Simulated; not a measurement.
# Pt4Mo2, PBEsol +U: a self-consistent calculation at fixed positions

Program: an electronic-structure code (development build), plane waves with its own PAW datasets. The cell is strained, with displaced atoms. It was generated, and needn't be a real material.

## Input

Lengths are in Å, energies in eV and positions fractional. Keys for the starting density, mixing and convergence are left out.

```yaml
crystal:
  lattice:
    - [2.621097, -0.003982, 4.019792]
    - [1.261243, -4.204458, -1.971082]
    - [1.363536, 4.276627, -2.051294]
  atoms:
    - { symbol: Pt, position: [0.496073, 0.118184, 0.808711] }
    - { symbol: Pt, position: [0.000635, 0.684572, 0.381699] }
    - { symbol: Pt, position: [0.017897, 0.374618, 0.646256] }
    - { symbol: Pt, position: [0.473779, 0.824257, 0.120414] }
    - { symbol: Mo, position: [0.009711, 0.982247, 0.009626], spin: 2.0 }
    - { symbol: Mo, position: [0.531817, 0.497955, 0.510393], spin: 2.0 }
kpoints:
  mp_grid: { grid: [4, 5, 5], shift: [0.5, 0.5, 0.5] }
magnetization:
  spin_polarized: true
scf:
  occupations: { method: fermi_dirac }
hamiltonian:
  pseudopotentials: { kind: paw }
  xc: pbesol
  hubbard:
    sites: [{ species: Mo, l: d, u: 3.02, j: 0.77 }]
    projectors: all-electron-ortho-atomic
basis:
  ecutwfc: 420
```

## Result

- Free energy: -59324.7115 eV per cell, -9887.4519 eV per atom (its zero depends on the PAW datasets)
- Energy extrapolated to zero smearing: -59324.6483 eV per cell
- Valence electrons: 100
- k-points at the start of the run: 50
- Spin: collinear, with every site's spin moment under 0.01 μB

Electrons near each atom are the smooth valence density's integral over a sphere (radii in Å: Pt 1.40, Mo 1.40). The spheres may overlap, only waves up to 11 Å⁻¹ are summed, and the values aren't ionic charges.

| Atom | Electrons |
|---|---|
| Pt 1 | 17.28 |
| Pt 2 | 17.39 |
| Pt 3 | 17.49 |
| Pt 4 | 17.38 |
| Mo 5 | 12.97 |
| Mo 6 | 12.97 |

Long-wave Fourier components of the smooth valence density, as its integral over the cell times exp(-iG·r), in electrons:

| h k l | d, Å | Re | Im |
|---|---|---|---|
| 1 0 0 | 4.392 | 0.29 | -2.81 |
| 0 1 -1 | 4.239 | 4.83 | 3.53 |
| 0 0 1 | 3.952 | -3.38 | 4.91 |
| 0 1 0 | 3.852 | 1.02 | 6.53 |
| 1 0 -1 | 3.660 | -12.2 | -0.16 |
| 1 -1 0 | 3.606 | -11.4 | -3.77 |
| 1 -1 1 | 3.066 | -0.53 | 0.88 |
| 1 1 -1 | 3.034 | 4.71 | 2.89 |
| 1 0 1 | 2.523 | -9.60 | -4.23 |
| 1 1 0 | 2.488 | -7.62 | -0.83 |
| 0 1 -2 | 2.411 | -1.11 | 4.64 |
| 1 -1 -1 | 2.387 | 0.23 | 8.73 |
| 0 2 -1 | 2.344 | -0.92 | -5.33 |
| 1 1 -2 | 2.333 | 40.4 | -2.96 |

This state isn't known to be the ground state.
